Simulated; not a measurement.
# Pd12S4Br4, a composed functional: a self-consistent calculation at fixed positions

Program: an electronic-structure code (development build), plane waves with its own PAW datasets. The cell is disordered. It was generated, and needn't be a real material.

## Input

Lengths are in Å, energies in eV and positions fractional. Keys for the starting density, mixing and convergence are left out.

```yaml
crystal:
  lattice:
    - [7.409214, 0.791713, 0.175889]
    - [-0.770731, 6.964015, 0.336525]
    - [0.355557, -0.142704, 7.502083]
  atoms:
    - { symbol: Pd, position: [0.644143, 0.73219, 0.466605] }
    - { symbol: Pd, position: [0.134574, 0.157003, 0.147663] }
    - { symbol: Pd, position: [0.514322, 0.988537, 0.736822] }
    - { symbol: Pd, position: [0.995425, 0.526746, 0.827218] }
    - { symbol: Pd, position: [0.231228, 0.939802, 0.508002] }
    - { symbol: Pd, position: [0.629741, 0.430576, 0.188859] }
    - { symbol: Pd, position: [0.687157, 0.735134, 0.947683] }
    - { symbol: Pd, position: [0.025452, 0.286967, 0.495433] }
    - { symbol: Pd, position: [0.306466, 0.757287, 0.171103] }
    - { symbol: Pd, position: [0.822622, 0.165416, 0.89015] }
    - { symbol: Pd, position: [0.591256, 0.025579, 0.203716] }
    - { symbol: Pd, position: [0.927435, 0.822695, 0.202711] }
    - { symbol: S, position: [0.278005, 0.254425, 0.716835] }
    - { symbol: S, position: [0.999428, 0.659302, 0.500731] }
    - { symbol: S, position: [0.363701, 0.263691, 0.377132] }
    - { symbol: S, position: [0.292693, 0.446219, 0.97784] }
    - { symbol: Br, position: [0.098245, 0.9071, 0.875482] }
    - { symbol: Br, position: [0.317507, 0.564224, 0.548382] }
    - { symbol: Br, position: [0.668468, 0.234634, 0.494688] }
    - { symbol: Br, position: [0.567684, 0.431713, 0.770696] }
kpoints:
  mp_grid: { grid: [3, 3, 3], shift: [0.0, 0.5, 0.5] }
magnetization:
  spin_polarized: false
scf:
  occupations: { method: fermi_dirac }
  lower_state_search: "off"
hamiltonian:
  pseudopotentials: { kind: paw }
  xc: { exchange: b88, correlation: lyp }
basis:
  ecutwfc: 420
```

## Result

- Free energy: -98646.1661 eV per cell, -4932.3083 eV per atom (its zero depends on the PAW datasets)
- Energy extrapolated to zero smearing: -98645.8361 eV per cell
- Valence electrons: 268
- k-points at the start of the run: 14
- Spin: not polarised

Electrons near each atom are the smooth valence density's integral over a sphere (radii in Å: Pd 1.40, S 1.32, Br 1.40). The spheres may overlap, only waves up to 11 Å⁻¹ are summed, and the values aren't ionic charges.

| Atom | Electrons |
|---|---|
| Pd 1 | 17.05 |
| Pd 2 | 17.07 |
| Pd 3 | 17.13 |
| Pd 4 | 17.09 |
| Pd 5 | 17.14 |
| Pd 6 | 17.06 |
| Pd 7 | 17.11 |
| Pd 8 | 17.15 |
| Pd 9 | 17.03 |
| Pd 10 | 17.02 |
| Pd 11 | 17.08 |
| Pd 12 | 17.10 |
| S 13 | 5.34 |
| S 14 | 5.21 |
| S 15 | 5.31 |
| S 16 | 5.21 |
| Br 17 | 6.05 |
| Br 18 | 6.24 |
| Br 19 | 6.19 |
| Br 20 | 6.18 |

Long-wave Fourier components of the smooth valence density, as its integral over the cell times exp(-iG·r), in electrons:

| h k l | d, Å | Re | Im |
|---|---|---|---|
| 0 0 1 | 7.492 | 7.77 | -17.2 |
| 1 0 0 | 7.436 | -2.51 | 11.4 |
| 0 1 0 | 7.013 | 21.8 | 10.2 |
| 1 0 1 | 5.469 | -1.06 | 29.2 |
| 0 1 1 | 5.182 | 10.1 | -7.42 |
| 1 -1 0 | 5.113 | -3.77 | 5.59 |
| 1 0 -1 | 5.105 | 8.58 | 15.1 |
| 1 1 0 | 5.091 | -17.4 | -24.5 |
| 0 1 -1 | 5.059 | -12.7 | 15.2 |
| 1 1 1 | 4.343 | 9.42 | -5.65 |
| 1 -1 1 | 4.283 | -8.65 | -21.9 |
| 1 -1 -1 | 4.166 | 16.8 | 29.0 |
| 1 1 -1 | 4.090 | 10.2 | 41.0 |
| 0 0 2 | 3.746 | -4.83 | -7.39 |

This state isn't known to be the ground state.
